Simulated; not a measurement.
# NbC5O5, r2SCAN: a self-consistent calculation at fixed positions

Program: an electronic-structure code (development build), plane waves with its own PAW datasets. The system is an isolated atom, molecule or cluster in a periodic box.

## Input

Lengths are in Å, energies in eV and positions fractional. Keys for the starting density, mixing and convergence are left out.

```yaml
crystal:
  lattice:
    - [11.923729, 0.0, 0.0]
    - [0.0, 12.781734, 0.0]
    - [0.0, 0.0, 12.639599]
  atoms:
    - { symbol: Nb, position: [0.45623531, 0.475945016, 0.501183539], spin: 1 }
    - { symbol: C, position: [0.369427791, 0.34034724, 0.602760595] }
    - { symbol: O, position: [0.332035705, 0.274773169, 0.654493174] }
    - { symbol: C, position: [0.623725493, 0.441010324, 0.406239363] }
    - { symbol: O, position: [0.705454775, 0.424752307, 0.359068996] }
    - { symbol: C, position: [0.371854429, 0.644964591, 0.493876548] }
    - { symbol: O, position: [0.330147261, 0.725226831, 0.489502425] }
    - { symbol: C, position: [0.561291933, 0.527001323, 0.650747031] }
    - { symbol: O, position: [0.613728528, 0.55419323, 0.72213695] }
    - { symbol: C, position: [0.348266654, 0.424209729, 0.352994244] }
    - { symbol: O, position: [0.294545225, 0.399757155, 0.27786305] }
kpoints:
  mp_grid: { grid: [1, 1, 1], shift: [0.0, 0.0, 0.0] }
magnetization:
  spin_polarized: true
scf:
  occupations: { method: fermi_dirac, width: 0.0734 }
hamiltonian:
  pseudopotentials: { kind: paw }
  xc: r2scan
basis:
  ecutwfc: 500
```

## Result

- Free energy: -8655.4695 eV per cell, -786.8609 eV per atom (its zero depends on the PAW datasets)
- Energy extrapolated to zero smearing: -8655.4506 eV per cell
- Valence electrons: 63
- k-points at the start of the run: 1
- Spin: collinear
- Total spin moment of the cell: about 3.0 μB

Electrons near each atom are the smooth valence density's integral over a sphere (radii in Å: Nb 1.40, C 1.06, O 0.95). The spheres may overlap, only waves up to 11 Å⁻¹ are summed, and the values aren't ionic charges. The spin moments are the program's own, from other spheres that don't overlap.

| Atom | Electrons | Spin moment, μB |
|---|---|---|
| Nb 1 | 11.10 | 1.04 |
| C 2 | 4.69 | 0.01 |
| O 3 | 5.97 | 0.06 |
| C 4 | 4.65 | 0.00 |
| O 5 | 5.96 | 0.04 |
| C 6 | 4.76 | 0.01 |
| O 7 | 6.00 | 0.05 |
| C 8 | 4.71 | 0.00 |
| O 9 | 5.98 | 0.03 |
| C 10 | 4.52 | -0.01 |
| O 11 | 5.91 | 0.03 |

Long-wave Fourier components of the smooth valence density, as its integral over the cell times exp(-iG·r), in electrons:

| h k l | d, Å | Re | Im |
|---|---|---|---|
| 0 1 0 | 12.782 | -44.9 | -8.80 |
| 0 0 1 | 12.640 | -42.0 | 0.04 |
| 1 0 0 | 11.924 | -39.0 | -14.3 |
| 0 1 1 | 8.987 | 26.1 | 5.55 |
| 0 1 -1 | 8.987 | 31.8 | -0.40 |
| 1 1 0 | 8.719 | 26.2 | 6.06 |
| 1 -1 0 | 8.719 | 32.8 | -0.80 |
| 1 0 1 | 8.673 | 26.2 | 6.76 |
| 1 0 -1 | 8.673 | 29.4 | 16.3 |
| 1 1 1 | 7.177 | -18.1 | -7.14 |
| 1 1 -1 | 7.177 | -28.7 | -1.69 |
| 1 -1 1 | 7.177 | -14.5 | 6.74 |
| 1 -1 -1 | 7.177 | -21.8 | -9.27 |
| 0 2 0 | 6.391 | 14.7 | 13.4 |

This state isn't known to be the ground state.
